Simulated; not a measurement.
# Mg3Pr, PBE: a self-consistent calculation at fixed positions

Program: an electronic-structure code (development build), plane waves with its own PAW datasets. The cell matches entry 1523651 of the Crystallography Open Database, at 1.017 times its volume per atom.

## Input

Lengths are in Å, energies in eV and positions fractional. Keys for the starting density, mixing and convergence are left out.

```yaml
crystal:
  lattice:
    - [0.0, 3.728885, 3.728885]
    - [3.728885, 0.0, 3.728885]
    - [3.728885, 3.728885, 0.0]
  atoms:
    - { symbol: Mg, position: [0.5, 0.5, 0.5] }
    - { symbol: Pr, position: [0.0, 0.0, 0.0] }
    - { symbol: Mg, position: [0.25, 0.25, 0.25] }
    - { symbol: Mg, position: [0.75, 0.75, 0.75] }
kpoints:
  mp_grid: { grid: [4, 4, 4], shift: [0.0, 0.0, 0.0] }
magnetization:
  spin_polarized: false
scf:
  occupations: { method: fermi_dirac }
  lower_state_search: "off"
hamiltonian:
  pseudopotentials: { kind: paw }
  xc: pbe
basis:
  ecutwfc: 420
```

## Result

- Free energy: -12705.6929 eV per cell, -3176.4232 eV per atom (its zero depends on the PAW datasets)
- Energy extrapolated to zero smearing: -12705.4367 eV per cell
- Valence electrons: 43
- k-points at the start of the run: 8
- Spin: not polarised

Electrons near each atom are the smooth valence density's integral over a sphere (radii in Å: Mg 1.40, Pr 1.40). The spheres may overlap, only waves up to 11 Å⁻¹ are summed, and the values aren't ionic charges.

| Atom | Electrons |
|---|---|
| Mg 1 | 8.83 |
| Pr 2 | 10.48 |
| Mg 3 | 8.94 |
| Mg 4 | 8.94 |

Long-wave Fourier components of the smooth valence density, as its integral over the cell times exp(-iG·r), in electrons:

| h k l | d, Å | Re | Im |
|---|---|---|---|
| 0 0 1 | 4.306 | 0.07 | 0.00 |
| 0 1 0 | 4.306 | 0.07 | 0.00 |
| 1 0 0 | 4.306 | 0.07 | 0.00 |
| 1 1 1 | 4.306 | 0.07 | 0.00 |
| 0 1 1 | 3.729 | -0.55 | 0.00 |
| 1 0 1 | 3.729 | -0.55 | 0.00 |
| 1 1 0 | 3.729 | -0.55 | 0.00 |
| 0 1 -1 | 2.637 | 24.5 | 0.00 |
| 1 0 -1 | 2.637 | 24.5 | 0.00 |
| 1 1 2 | 2.637 | 24.5 | 0.00 |
| 1 2 1 | 2.637 | 24.5 | 0.00 |
| 1 -1 0 | 2.637 | 24.5 | 0.00 |
| 2 1 1 | 2.637 | 24.5 | 0.00 |
| 0 1 2 | 2.249 | -2.74 | 0.00 |

This state isn't known to be the ground state.
